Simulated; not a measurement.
# Ni4F4, r2SCAN +U: a self-consistent calculation at fixed positions

Program: an electronic-structure code (development build), plane waves with its own PAW datasets. The cell is a known structure type with other elements put in, at an estimated volume. It was generated, and needn't be a real material.

## Input

Lengths are in Å, energies in eV and positions fractional. Keys for the starting density, mixing and convergence are left out.

```yaml
crystal:
  lattice:
    - [4.74523523, 3.47422011, 0.0]
    - [2.37261762, -1.73711005, 0.0]
    - [0.84073155, 0.0, -5.12920561]
  atoms:
    - { symbol: Ni, position: [0.25, 0.0, 0.0] }
    - { symbol: Ni, position: [0.75, 0.0, 0.0] }
    - { symbol: Ni, position: [0.0, 0.5, 0.5] }
    - { symbol: Ni, position: [0.5, 0.5, 0.5] }
    - { symbol: F, position: [0.21405, 0.5719, 0.75] }
    - { symbol: F, position: [0.71405, 0.5719, 0.75] }
    - { symbol: F, position: [0.28595, 0.4281, 0.25] }
    - { symbol: F, position: [0.78595, 0.4281, 0.25] }
kpoints:
  mp_grid: { grid: [3, 6, 4], shift: [0.5, 0.0, 0.0] }
magnetization:
  spin_polarized: true
scf:
  occupations: { method: cold, width: 0.0258 }
hamiltonian:
  pseudopotentials: { kind: paw }
  xc: r2scan
  hubbard:
    projectors: all-electron-ortho-atomic
    sites: [{ species: Ni, l: d, u_eff: 4.49 }]
basis:
  ecutwfc: 500
```

## Result

- Free energy: -26613.5927 eV per cell, -3326.6991 eV per atom (its zero depends on the PAW datasets)
- Energy extrapolated to zero smearing: -26613.5927 eV per cell
- Valence electrons: 100
- k-points at the start of the run: 38 (the crystal's symmetry wasn't imposed)
- Spin: collinear
- Total spin moment of the cell: about 0.0 μB

Electrons near each atom are the smooth valence density's integral over a sphere (radii in Å: Ni 1.38, F 0.96). The spheres may overlap, only waves up to 11 Å⁻¹ are summed, and the values aren't ionic charges. The spin moments are the program's own, from other spheres that don't overlap.

| Atom | Electrons | Spin moment, μB |
|---|---|---|
| Ni 1 | 17.75 | -1.00 |
| Ni 2 | 17.75 | 1.00 |
| Ni 3 | 17.76 | -0.97 |
| Ni 4 | 17.76 | 0.97 |
| F 5 | 6.81 | -0.03 |
| F 6 | 6.81 | 0.03 |
| F 7 | 6.81 | -0.03 |
| F 8 | 6.81 | 0.03 |

Long-wave Fourier components of the smooth valence density, as its integral over the cell times exp(-iG·r), in electrons:

| h k l | d, Å | Re | Im |
|---|---|---|---|
| 0 1 0 | 2.790 | -18.4 | 0.00 |
| 2 0 0 | 2.790 | -18.4 | 0.00 |
| 0 0 2 | 2.565 | 30.9 | 0.00 |
| 0 1 1 | 2.557 | 41.7 | 0.00 |
| 2 0 1 | 2.557 | -41.7 | 0.00 |
| 0 1 -1 | 2.357 | 56.0 | 0.00 |
| 2 0 -1 | 2.357 | -56.0 | 0.00 |
| 2 1 0 | 2.341 | -29.2 | 0.00 |
| 0 1 2 | 1.986 | 14.3 | 0.00 |
| 2 0 2 | 1.986 | 14.3 | 0.00 |
| 2 1 2 | 1.888 | -55.9 | 0.00 |
| 0 1 -2 | 1.804 | 13.1 | 0.00 |
| 2 0 -2 | 1.804 | 13.1 | 0.00 |
| 2 -1 0 | 1.737 | -28.9 | 0.00 |

This state isn't known to be the ground state.
